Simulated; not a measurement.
# LiO6SmCs2, PBE +U: a self-consistent calculation at fixed positions

Program: an electronic-structure code (development build), plane waves with its own PAW datasets. The cell is a known structure type with other elements put in, at an estimated volume. It was generated, and needn't be a real material.

## Input

Lengths are in Å, energies in eV and positions fractional. Keys for the starting density, mixing and convergence are left out.

```yaml
crystal:
  lattice:
    - [0.0, 4.66271669, 4.66271669]
    - [4.66271669, 0.0, 4.66271669]
    - [4.66271669, 4.66271669, 0.0]
  atoms:
    - { symbol: Li, position: [0.5, 0.5, 0.5] }
    - { symbol: O, position: [0.7554, 0.2446, 0.2446] }
    - { symbol: O, position: [0.2446, 0.7554, 0.2446] }
    - { symbol: O, position: [0.2446, 0.7554, 0.7554] }
    - { symbol: O, position: [0.7554, 0.2446, 0.7554] }
    - { symbol: O, position: [0.2446, 0.2446, 0.7554] }
    - { symbol: O, position: [0.7554, 0.7554, 0.2446] }
    - { symbol: Sm, position: [0.0, 0.0, 0.0], spin: 5.0 }
    - { symbol: Cs, position: [0.25, 0.25, 0.25] }
    - { symbol: Cs, position: [0.75, 0.75, 0.75] }
kpoints:
  mp_grid: { grid: [4, 4, 4], shift: [0.0, 0.0, 0.0] }
magnetization:
  spin_polarized: true
scf:
  occupations: { method: fermi_dirac }
hamiltonian:
  pseudopotentials: { kind: paw }
  xc: pbe
  hubbard:
    projectors: atomic
    sites: [{ species: Sm, l: f, u: 6.93, j: 0.62 }]
basis:
  ecutwfc: 420
```

## Result

- Free energy: -23188.5421 eV per cell, -2318.8542 eV per atom (its zero depends on the PAW datasets)
- Energy extrapolated to zero smearing: -23188.3555 eV per cell
- Valence electrons: 73
- k-points at the start of the run: 36 (the crystal's symmetry wasn't imposed)
- Spin: collinear
- Total spin moment of the cell: about -1.0 μB

Electrons near each atom are the smooth valence density's integral over a sphere (radii in Å: Li 1.40, O 0.95, Sm 1.40, Cs 1.40). The spheres may overlap, only waves up to 11 Å⁻¹ are summed, and the values aren't ionic charges. The spin moments are the program's own, from other spheres that don't overlap.

| Atom | Electrons | Spin moment, μB |
|---|---|---|
| Li 1 | 2.48 | 0.00 |
| O 2 | 5.36 | -0.93 |
| O 3 | 5.36 | -0.93 |
| O 4 | 5.36 | -0.93 |
| O 5 | 5.36 | -0.93 |
| O 6 | 5.36 | -0.93 |
| O 7 | 5.36 | -0.93 |
| Sm 8 | 13.79 | 4.75 |
| Cs 9 | 6.70 | -0.01 |
| Cs 10 | 6.70 | -0.01 |

Eigenvalues of the Hubbard occupation matrices (spin up; spin down):

- Sm 8 4f: 0.00 0.06 0.97 0.97 1.00 1.00 1.00; 0.00 0.01 0.01 0.01 0.03 0.03 0.04

Long-wave Fourier components of the smooth valence density, as its integral over the cell times exp(-iG·r), in electrons:

| h k l | d, Å | Re | Im |
|---|---|---|---|
| 0 0 1 | 5.384 | 11.3 | 0.00 |
| 0 1 0 | 5.384 | 11.3 | 0.00 |
| 1 0 0 | 5.384 | 11.3 | 0.00 |
| 1 1 1 | 5.384 | 11.3 | 0.00 |
| 0 1 1 | 4.663 | 13.8 | 0.00 |
| 1 0 1 | 4.663 | 13.8 | 0.00 |
| 1 1 0 | 4.663 | 13.8 | 0.00 |
| 0 1 -1 | 3.297 | 9.08 | 0.00 |
| 1 0 -1 | 3.297 | 9.08 | 0.00 |
| 1 1 2 | 3.297 | 9.10 | 0.00 |
| 1 -1 0 | 3.297 | 9.08 | 0.00 |
| 1 2 1 | 3.297 | 9.10 | 0.00 |
| 2 1 1 | 3.297 | 9.10 | 0.00 |
| 0 1 2 | 2.812 | 6.02 | 0.00 |

This state isn't known to be the ground state. An open f shell has many self-consistent states, and a run often ends in a higher one.
